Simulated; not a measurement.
# Li2K2Se2NaF6P, PBE: a self-consistent calculation at fixed positions

Program: an electronic-structure code (development build), plane waves with its own PAW datasets. The cell is a stack of two films. It was generated, and needn't be a real material.

## Input

Lengths are in Å, energies in eV and positions fractional. Keys for the starting density, mixing and convergence are left out.

```yaml
crystal:
  lattice:
    - [4.855433, -0.002844, 0.002557]
    - [-0.004266, 7.2558, 0.008756]
    - [0.004097, 0.009351, 7.765126]
  atoms:
    - { symbol: Li, position: [0.375851, 0.384842, 0.11625] }
    - { symbol: Li, position: [0.846309, 0.386537, 0.383967] }
    - { symbol: K, position: [0.362943, 0.040991, 0.385301] }
    - { symbol: K, position: [0.870738, 0.746458, 0.12088] }
    - { symbol: Se, position: [0.340704, 0.564665, 0.402667] }
    - { symbol: Se, position: [0.850236, 0.184805, 0.097788] }
    - { symbol: Na, position: [0.832448, 0.718492, 0.673611] }
    - { symbol: F, position: [0.05875, 0.245061, 0.807295] }
    - { symbol: F, position: [0.535522, 0.71642, 0.870479] }
    - { symbol: F, position: [0.102386, 0.736835, 0.873003] }
    - { symbol: F, position: [0.63476, 0.218171, 0.807973] }
    - { symbol: F, position: [0.848513, 0.428323, 0.648543] }
    - { symbol: F, position: [0.844378, 0.038237, 0.643337] }
    - { symbol: P, position: [0.817891, 0.225181, 0.613342] }
kpoints:
  mp_grid: { grid: [4, 3, 3], shift: [0.0, 0.0, 0.0] }
magnetization:
  spin_polarized: false
scf:
  occupations: { method: fermi_dirac }
  lower_state_search: "off"
hamiltonian:
  pseudopotentials: { kind: paw }
  xc: pbe
basis:
  ecutwfc: 420
```

## Result

- Free energy: -21515.8026 eV per cell, -1536.8430 eV per atom (its zero depends on the PAW datasets)
- Energy extrapolated to zero smearing: -21515.6790 eV per cell
- Valence electrons: 112
- k-points at the start of the run: 19
- Spin: not polarised

Electrons near each atom are the smooth valence density's integral over a sphere (radii in Å: Li 1.40, K 1.40, Se 1.40, Na 1.40, F 0.96, P 1.39). The spheres may overlap, only waves up to 11 Å⁻¹ are summed, and the values aren't ionic charges.

| Atom | Electrons |
|---|---|
| Li 1 | 2.46 |
| Li 2 | 3.07 |
| K 3 | 7.83 |
| K 4 | 7.93 |
| Se 5 | 14.94 |
| Se 6 | 14.79 |
| Na 7 | 8.60 |
| F 8 | 6.69 |
| F 9 | 6.58 |
| F 10 | 6.62 |
| F 11 | 6.75 |
| F 12 | 6.92 |
| F 13 | 7.02 |
| P 14 | 9.52 |

Long-wave Fourier components of the smooth valence density, as its integral over the cell times exp(-iG·r), in electrons:

| h k l | d, Å | Re | Im |
|---|---|---|---|
| 0 0 1 | 7.765 | -0.97 | 11.9 |
| 0 1 0 | 7.256 | -5.49 | -5.48 |
| 0 1 1 | 5.308 | 7.93 | -0.92 |
| 0 1 -1 | 5.295 | 10.5 | -3.67 |
| 1 0 0 | 4.855 | 13.5 | 19.5 |
| 1 0 1 | 4.119 | -6.37 | 19.8 |
| 1 0 -1 | 4.115 | 24.9 | 0.48 |
| 1 -1 0 | 4.037 | -6.87 | 16.1 |
| 1 1 0 | 4.033 | 17.5 | 2.92 |
| 0 0 2 | 3.883 | -6.67 | 0.62 |
| 0 2 0 | 3.628 | -22.9 | -24.5 |
| 1 -1 -1 | 3.583 | -4.68 | 2.24 |
| 1 1 1 | 3.582 | 8.06 | -5.07 |
| 1 -1 1 | 3.582 | 4.76 | -0.37 |

This state isn't known to be the ground state.
